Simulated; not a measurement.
# Sc4Ru8, r2SCAN: a self-consistent calculation at fixed positions

Program: an electronic-structure code (development build), plane waves with its own PAW datasets. The cell is a known structure type with other elements put in, at an estimated volume. It was generated, and needn't be a real material.

## Input

Lengths are in Å, energies in eV and positions fractional. Keys for the starting density, mixing and convergence are left out.

```yaml
crystal:
  lattice:
    - [5.216489, 0.0, 0.0]
    - [-2.608244, 4.517615, 0.0]
    - [0.0, 0.0, 8.633943]
  atoms:
    - { symbol: Sc, position: [0.3333, 0.6667, 0.058] }
    - { symbol: Sc, position: [0.6666, 0.3333, 0.558] }
    - { symbol: Sc, position: [0.3333, 0.6667, 0.442] }
    - { symbol: Sc, position: [0.6667, 0.3334, 0.942] }
    - { symbol: Ru, position: [0.833, 0.666, 0.25] }
    - { symbol: Ru, position: [0.167, 0.833, 0.75] }
    - { symbol: Ru, position: [0.334, 0.167, 0.25] }
    - { symbol: Ru, position: [0.167, 0.334, 0.75] }
    - { symbol: Ru, position: [0.833, 0.167, 0.25] }
    - { symbol: Ru, position: [0.666, 0.833, 0.75] }
    - { symbol: Ru, position: [0.0, 0.0, 0.0] }
    - { symbol: Ru, position: [0.0, 0.0, 0.5] }
kpoints:
  mp_grid: { grid: [4, 4, 2], shift: [0.0, 0.0, 0.0] }
magnetization:
  spin_polarized: false
scf:
  occupations: { method: fermi_dirac }
  lower_state_search: "off"
hamiltonian:
  pseudopotentials: { kind: paw }
  xc: r2scan
basis:
  ecutwfc: 500
```

## Result

- Free energy: -55692.5697 eV per cell, -4641.0475 eV per atom (its zero depends on the PAW datasets)
- Energy extrapolated to zero smearing: -55692.3334 eV per cell
- Valence electrons: 172
- k-points at the start of the run: 14
- Spin: not polarised

Electrons near each atom are the smooth valence density's integral over a sphere (radii in Å: Sc 1.40, Ru 1.40). The spheres may overlap, only waves up to 11 Å⁻¹ are summed, and the values aren't ionic charges.

| Atom | Electrons |
|---|---|
| Sc 1 | 9.48 |
| Sc 2 | 9.48 |
| Sc 3 | 9.48 |
| Sc 4 | 9.48 |
| Ru 5 | 15.29 |
| Ru 6 | 15.29 |
| Ru 7 | 15.29 |
| Ru 8 | 15.29 |
| Ru 9 | 15.29 |
| Ru 10 | 15.29 |
| Ru 11 | 15.29 |
| Ru 12 | 15.29 |

Long-wave Fourier components of the smooth valence density, as its integral over the cell times exp(-iG·r), in electrons:

| h k l | d, Å | Re | Im |
|---|---|---|---|
| 0 1 0 | 4.518 | 21.2 | 0.00 |
| 1 0 0 | 4.518 | 21.2 | 0.00 |
| 1 -1 0 | 4.518 | 21.2 | -0.01 |
| 0 0 2 | 4.317 | -25.4 | 0.00 |
| 0 1 1 | 4.003 | -11.1 | 0.00 |
| 0 1 -1 | 4.003 | 11.1 | 0.00 |
| 1 0 1 | 4.003 | 11.1 | 0.00 |
| 1 0 -1 | 4.003 | -11.1 | 0.00 |
| 1 -1 1 | 4.003 | -11.1 | 0.00 |
| 1 -1 -1 | 4.003 | 11.1 | 0.00 |
| 0 1 2 | 3.121 | 0.59 | 0.00 |
| 0 1 -2 | 3.121 | 0.59 | 0.00 |
| 1 0 2 | 3.121 | 0.59 | 0.00 |
| 1 0 -2 | 3.121 | 0.59 | 0.00 |

This state isn't known to be the ground state.
